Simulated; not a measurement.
# Au2F8Ca2, r2SCAN with spin-orbit coupling: a self-consistent calculation at fixed positions

Program: an electronic-structure code (development build), plane waves with its own PAW datasets. The cell is a known structure type with other elements put in, at an estimated volume. It was generated, and needn't be a real material.

## Input

Lengths are in Å, energies in eV and positions fractional. Keys for the starting density, mixing and convergence are left out.

```yaml
crystal:
  lattice:
    - [0.0, 5.485578, 0.0]
    - [5.485578, 0.0, 0.0]
    - [2.742789, 2.742789, -5.674168]
  atoms:
    - { symbol: Au, position: [0.0, 0.0, 0.0] }
    - { symbol: Au, position: [0.75, 0.25, 0.5] }
    - { symbol: F, position: [0.252, 0.357, 0.816] }
    - { symbol: F, position: [0.107, 0.182, 0.316] }
    - { symbol: F, position: [0.932, 0.827, 0.816] }
    - { symbol: F, position: [0.577, 0.502, 0.316] }
    - { symbol: F, position: [0.498, 0.893, 0.684] }
    - { symbol: F, position: [0.643, 0.068, 0.184] }
    - { symbol: F, position: [0.818, 0.423, 0.684] }
    - { symbol: F, position: [0.173, 0.748, 0.184] }
    - { symbol: Ca, position: [0.5, 0.5, 0.0] }
    - { symbol: Ca, position: [0.25, 0.75, 0.5] }
kpoints:
  mp_grid: { grid: [4, 4, 3], shift: [0.5, 0.5, 0.5] }
magnetization:
  noncollinear: true
  spin_orbit: true
scf:
  occupations: { method: fermi_dirac }
hamiltonian:
  pseudopotentials: { kind: paw_fr }
  xc: r2scan
basis:
  ecutwfc: 500
```

## Result

- Free energy: -36400.3730 eV per cell, -3033.3644 eV per atom (its zero depends on the PAW datasets)
- Energy extrapolated to zero smearing: -36400.2222 eV per cell
- Valence electrons: 114
- k-points at the start of the run: 24
- Spin: spinor wavefunctions, with every site's spin moment under 0.01 μB

Electrons near each atom are the smooth valence density's integral over a sphere (radii in Å: Au 1.40, F 0.96, Ca 1.40). The spheres may overlap, only waves up to 11 Å⁻¹ are summed, and the values aren't ionic charges.

| Atom | Electrons |
|---|---|
| Au 1 | 18.06 |
| Au 2 | 18.06 |
| F 3 | 6.76 |
| F 4 | 6.76 |
| F 5 | 6.76 |
| F 6 | 6.76 |
| F 7 | 6.76 |
| F 8 | 6.76 |
| F 9 | 6.76 |
| F 10 | 6.76 |
| Ca 11 | 8.36 |
| Ca 12 | 8.36 |

Long-wave Fourier components of the smooth valence density, as its integral over the cell times exp(-iG·r), in electrons:

| h k l | d, Å | Re | Im |
|---|---|---|---|
| 0 1 0 | 4.939 | 8.27 | -8.27 |
| 0 1 1 | 4.939 | 8.27 | 8.27 |
| 1 0 0 | 4.939 | 8.27 | 8.27 |
| 1 0 1 | 4.939 | 8.27 | -8.27 |
| 1 1 0 | 3.202 | 35.4 | 0.00 |
| 1 1 2 | 3.202 | 35.4 | 0.00 |
| 1 -1 1 | 3.202 | 35.4 | 0.00 |
| 1 -1 -1 | 3.202 | 35.4 | 0.00 |
| 0 1 2 | 3.114 | 12.4 | -12.4 |
| 0 1 -1 | 3.114 | 12.4 | 12.4 |
| 1 0 2 | 3.114 | 12.4 | 12.4 |
| 1 0 -1 | 3.114 | 12.4 | -12.4 |
| 0 0 2 | 2.837 | 3.73 | 0.00 |
| 0 2 1 | 2.743 | 2.50 | 0.00 |

A later search on this cell and these settings reached a state 18 meV per atom lower, so the state above isn't the ground state.
